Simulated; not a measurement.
# K2Sb2Zn2, a composed functional: a self-consistent calculation at fixed positions

Program: an electronic-structure code (development build), plane waves with its own PAW datasets. The cell is a known structure type with other elements put in, then strained and with its atoms displaced. It was generated, and needn't be a real material.

## Input

Lengths are in Å, energies in eV and positions fractional. Keys for the starting density, mixing and convergence are left out.

```yaml
crystal:
  lattice:
    - [4.709211, -0.019726, 0.065712]
    - [-0.019726, 4.630807, -0.002523]
    - [0.115283, -0.004426, 7.891775]
  atoms:
    - { symbol: K, position: [0.007448, 0.509296, 0.660616] }
    - { symbol: K, position: [0.494124, 2.0e-05, 0.351441] }
    - { symbol: Sb, position: [0.010495, 0.501273, 0.201472] }
    - { symbol: Sb, position: [0.495847, 0.009297, 0.799238] }
    - { symbol: Zn, position: [0.005448, 0.004839, 0.003845] }
    - { symbol: Zn, position: [0.500437, 0.511372, 0.006525] }
kpoints:
  mp_grid: { grid: [4, 4, 3], shift: [0.5, 0.5, 0.5] }
magnetization:
  spin_polarized: false
scf:
  occupations: { method: gaussian, width: 0.0231 }
  lower_state_search: "off"
hamiltonian:
  pseudopotentials: { kind: paw }
  xc:
    exchange: { pbe: { weight: 1.0, kappa: 1.159, mu: 0.1614 } }
    correlation: lyp
basis:
  ecutwfc: 420
```

## Result

- Free energy: -22508.7292 eV per cell, -3751.4549 eV per atom (its zero depends on the PAW datasets)
- Energy extrapolated to zero smearing: -22508.7292 eV per cell
- Valence electrons: 72
- k-points at the start of the run: 24
- Spin: not polarised

Electrons near each atom are the smooth valence density's integral over a sphere (radii in Å: K 1.40, Sb 1.40, Zn 1.40). The spheres may overlap, only waves up to 11 Å⁻¹ are summed, and the values aren't ionic charges.

| Atom | Electrons |
|---|---|
| K 1 | 7.86 |
| K 2 | 7.86 |
| Sb 3 | 13.21 |
| Sb 4 | 13.19 |
| Zn 5 | 11.10 |
| Zn 6 | 11.09 |

Long-wave Fourier components of the smooth valence density, as the integral over the cell of the density times exp(-iG·r), in electrons:

| h k l | d, Å | Re | Im |
|---|---|---|---|
| 0 0 1 | 7.889 | 21.8 | -0.40 |
| 1 0 0 | 4.708 | -0.03 | -1.97 |
| 0 1 0 | 4.631 | 0.01 | 0.21 |
| 1 0 1 | 4.094 | -0.03 | -11.0 |
| 0 1 -1 | 3.995 | -0.73 | -10.8 |
| 1 0 -1 | 3.993 | 0.69 | 10.1 |
| 0 1 1 | 3.992 | 0.08 | 10.8 |
| 0 0 2 | 3.945 | -3.29 | -0.82 |
| 1 -1 0 | 3.315 | -12.5 | 0.06 |
| 1 1 0 | 3.287 | -12.4 | 0.16 |
| 1 -1 1 | 3.079 | 18.7 | -0.12 |
| 1 0 2 | 3.067 | -1.00 | -19.0 |
| 1 1 1 | 3.055 | 17.1 | -1.82 |
| 1 -1 -1 | 3.034 | 16.2 | 1.36 |

This state isn't known to be the ground state.
